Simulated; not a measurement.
# Si4Hf4Pt4, a composed functional: a self-consistent calculation at fixed positions

Program: an electronic-structure code (development build), plane waves with its own PAW datasets. The cell is strained, with displaced atoms. It was generated, and needn't be a real material.

## Input

Lengths are in Å, energies in eV and positions fractional. Keys for the starting density, mixing and convergence are left out.

```yaml
crystal:
  lattice:
    - [6.376488, 0.04291, 0.046349]
    - [0.025442, 3.7794, -0.031367]
    - [0.053121, -0.060634, 7.493351]
  atoms:
    - { symbol: Si, position: [0.755766, 0.287267, 0.628533] }
    - { symbol: Si, position: [0.755625, 0.766724, 0.108131] }
    - { symbol: Si, position: [0.259259, 0.258281, 0.863483] }
    - { symbol: Si, position: [0.19933, 0.742282, 0.389448] }
    - { symbol: Hf, position: [0.047627, 0.248135, 0.15733] }
    - { symbol: Hf, position: [0.459218, 0.730267, 0.690839] }
    - { symbol: Hf, position: [0.525358, 0.231177, 0.313606] }
    - { symbol: Hf, position: [0.973497, 0.74806, 0.801199] }
    - { symbol: Pt, position: [0.157407, 0.211094, 0.581587] }
    - { symbol: Pt, position: [0.375016, 0.769907, 0.073892] }
    - { symbol: Pt, position: [0.666889, 0.24802, 0.959331] }
    - { symbol: Pt, position: [0.876653, 0.753214, 0.428532] }
kpoints:
  mp_grid: { grid: [3, 5, 3], shift: [0.5, 0.0, 0.5] }
magnetization:
  spin_polarized: false
scf:
  occupations: { method: fermi_dirac }
  lower_state_search: "off"
hamiltonian:
  pseudopotentials: { kind: paw }
  xc: { exchange: r2scan, correlation: pbe }
basis:
  ecutwfc: 500
```

## Result

- Free energy: -115629.4951 eV per cell, -9635.7913 eV per atom (its zero depends on the PAW datasets)
- Energy extrapolated to zero smearing: -115629.4646 eV per cell
- Valence electrons: 192
- k-points at the start of the run: 23
- Spin: not polarised

Electrons near each atom are the smooth valence density's integral over a sphere (radii in Å: Si 1.40, Hf 1.40, Pt 1.40). The spheres may overlap, only waves up to 11 Å⁻¹ are summed, and the values aren't ionic charges.

| Atom | Electrons |
|---|---|
| Si 1 | 3.99 |
| Si 2 | 4.47 |
| Si 3 | 4.34 |
| Si 4 | 4.68 |
| Hf 5 | 24.18 |
| Hf 6 | 24.20 |
| Hf 7 | 24.04 |
| Hf 8 | 24.27 |
| Pt 9 | 17.68 |
| Pt 10 | 17.41 |
| Pt 11 | 17.57 |
| Pt 12 | 17.56 |

Long-wave Fourier components of the smooth valence density, as the integral over the cell of the density times exp(-iG·r), in electrons:

| h k l | d, Å | Re | Im |
|---|---|---|---|
| 0 0 1 | 7.492 | 4.15 | 1.42 |
| 1 0 0 | 6.376 | 1.64 | -4.74 |
| 1 0 1 | 4.891 | 3.28 | 7.96 |
| 1 0 -1 | 4.821 | -1.24 | -1.63 |
| 0 1 0 | 3.779 | 4.62 | 0.38 |
| 0 0 2 | 3.746 | -17.8 | -10.5 |
| 0 1 -1 | 3.397 | 43.6 | -1.23 |
| 0 1 1 | 3.352 | -45.1 | -9.79 |
| 1 1 0 | 3.270 | 0.31 | -1.16 |
| 1 0 2 | 3.250 | -30.0 | 4.17 |
| 1 -1 0 | 3.231 | 1.01 | -3.52 |
| 1 0 -2 | 3.209 | 35.5 | 6.23 |
| 2 0 0 | 3.188 | 50.0 | 1.05 |
| 1 1 -1 | 3.005 | 15.2 | -12.6 |

This state isn't known to be the ground state.
